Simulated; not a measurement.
# TaBa3O, a composed functional: a self-consistent calculation at fixed positions

Program: an electronic-structure code (development build), plane waves with its own PAW datasets. The cell is a known structure type with other elements put in, at an estimated volume. It was generated, and needn't be a real material.

## Input

Lengths are in Å, energies in eV and positions fractional. Keys for the starting density, mixing and convergence are left out.

```yaml
crystal:
  lattice:
    - [5.280487, 0.0, 0.0]
    - [0.0, 5.280487, 0.0]
    - [0.0, 0.0, 5.280487]
  atoms:
    - { symbol: Ta, position: [0.0, 0.0, 0.0] }
    - { symbol: Ba, position: [0.0, 0.5, 0.5] }
    - { symbol: Ba, position: [0.5, 0.0, 0.5] }
    - { symbol: Ba, position: [0.5, 0.5, 0.0] }
    - { symbol: O, position: [0.5, 0.5, 0.5] }
kpoints:
  mp_grid: { grid: [2, 2, 2], shift: [0, 0, 0] }
magnetization:
  spin_polarized: false
scf:
  occupations: { method: fermi_dirac }
hamiltonian:
  pseudopotentials: { kind: paw }
  xc: { exchange: pbesol, correlation: pbesol, exx: { coeff: 0.359 } }
basis:
  ecutwfc: 420
```

## Result

The hybrid ran on the mesh above. Its free energy and density were then corrected to a 4×4×4 mesh, by adding the change that a PBEsol run showed between the two meshes.

- Free energy: -28123.8689 eV per cell, -5624.7738 eV per atom (its zero depends on the PAW datasets)
- Valence electrons: 49
- k-points at the start of the run: 4
- Spin: not polarised

Electrons near each atom are the smooth valence density's integral over a sphere (radii in Å: Ta 1.40, Ba 1.40, O 0.95). The spheres may overlap, only waves up to 11 Å⁻¹ are summed, and the values aren't ionic charges.

| Atom | Electrons |
|---|---|
| Ta 1 | 10.71 |
| Ba 2 | 7.42 |
| Ba 3 | 7.42 |
| Ba 4 | 7.42 |
| O 5 | 5.69 |

Long-wave Fourier components of the smooth valence density, as its integral over the cell times exp(-iG·r), in electrons:

| h k l | d, Å | Re | Im |
|---|---|---|---|
| 0 0 1 | 5.280 | -2.25 | 0.00 |
| 0 1 0 | 5.280 | -2.25 | 0.00 |
| 1 0 0 | 5.280 | -2.25 | 0.00 |
| 0 1 1 | 3.734 | 8.31 | 0.00 |
| 0 1 -1 | 3.734 | 8.31 | 0.00 |
| 1 0 1 | 3.734 | 8.31 | 0.00 |
| 1 0 -1 | 3.734 | 8.31 | 0.00 |
| 1 1 0 | 3.734 | 8.31 | 0.00 |
| 1 -1 0 | 3.734 | 8.31 | 0.00 |
| 1 1 1 | 3.049 | 12.1 | 0.00 |
| 1 1 -1 | 3.049 | 12.1 | 0.00 |
| 1 -1 1 | 3.049 | 12.1 | 0.00 |
| 1 -1 -1 | 3.049 | 12.1 | 0.00 |
| 0 0 2 | 2.640 | 17.6 | 0.00 |

This state isn't known to be the ground state.
